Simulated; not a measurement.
# F6AuZn, PBE: a self-consistent calculation at fixed positions

Program: an electronic-structure code (development build), plane waves with its own PAW datasets. The cell is a known structure type with other elements put in, at an estimated volume, with no exact symmetry. It was generated, and needn't be a real material.

## Input

Lengths are in Å, energies in eV and positions fractional. Keys for the starting density, mixing and convergence are left out.

```yaml
crystal:
  lattice:
    - [2.42163688, 4.38579347, 0.01128482]
    - [-2.38464458, 4.36443632, 0.04888087]
    - [-0.04698955, -2.88472004, 4.49685449]
  atoms:
    - { symbol: F, position: [0.276891, 0.587062, 0.757398] }
    - { symbol: F, position: [0.902383, 0.232597, 0.763606] }
    - { symbol: F, position: [0.580869, 0.879585, 0.746626] }
    - { symbol: F, position: [0.723685, 0.435547, 0.252672] }
    - { symbol: F, position: [0.105691, 0.761616, 0.220125] }
    - { symbol: F, position: [0.427445, 0.056775, 0.200413] }
    - { symbol: Au, position: [0.978019, 0.055433, 0.050387] }
    - { symbol: Zn, position: [0.52655, 0.495926, 0.545582] }
kpoints:
  mp_grid: { grid: [5, 5, 4], shift: [0.0, 0.5, 0.0] }
magnetization:
  spin_polarized: false
scf:
  occupations: { method: methfessel_paxton, width: 0.1055 }
hamiltonian:
  pseudopotentials: { kind: paw }
  xc: pbe
basis:
  ecutwfc: 420
```

## Result

- Free energy: -21309.9742 eV per cell, -2663.7468 eV per atom (its zero depends on the PAW datasets)
- Energy extrapolated to zero smearing: -21309.9734 eV per cell
- Valence electrons: 73
- k-points at the start of the run: 51
- Spin: not polarised

Electrons near each atom are the smooth valence density's integral over a sphere (radii in Å: F 0.96, Au 1.40, Zn 1.40). The spheres may overlap, only waves up to 11 Å⁻¹ are summed, and the values aren't ionic charges.

| Atom | Electrons |
|---|---|
| F 1 | 6.70 |
| F 2 | 6.80 |
| F 3 | 6.71 |
| F 4 | 6.81 |
| F 5 | 6.85 |
| F 6 | 6.67 |
| Au 7 | 18.86 |
| Zn 8 | 12.37 |

Long-wave Fourier components of the smooth valence density, as its integral over the cell times exp(-iG·r), in electrons:

| h k l | d, Å | Re | Im |
|---|---|---|---|
| 0 0 1 | 4.516 | 8.25 | -1.27 |
| 1 1 -1 | 4.146 | 3.95 | 0.12 |
| 0 1 0 | 4.032 | 4.13 | -2.08 |
| 1 0 0 | 4.028 | 1.29 | 3.46 |
| 1 1 0 | 3.699 | 25.2 | -6.65 |
| 1 0 -1 | 3.598 | 21.0 | 5.09 |
| 0 1 -1 | 3.535 | 22.9 | 2.79 |
| 0 1 1 | 2.662 | 17.1 | -8.67 |
| 1 1 -2 | 2.660 | 11.5 | 7.04 |
| 1 0 1 | 2.635 | 16.1 | -6.53 |
| 2 1 -1 | 2.503 | 6.81 | 2.54 |
| 1 2 -1 | 2.483 | -2.11 | -1.61 |
| 1 -1 0 | 2.403 | 3.04 | 3.98 |
| 1 1 1 | 2.318 | 0.71 | -0.54 |

This state isn't known to be the ground state.
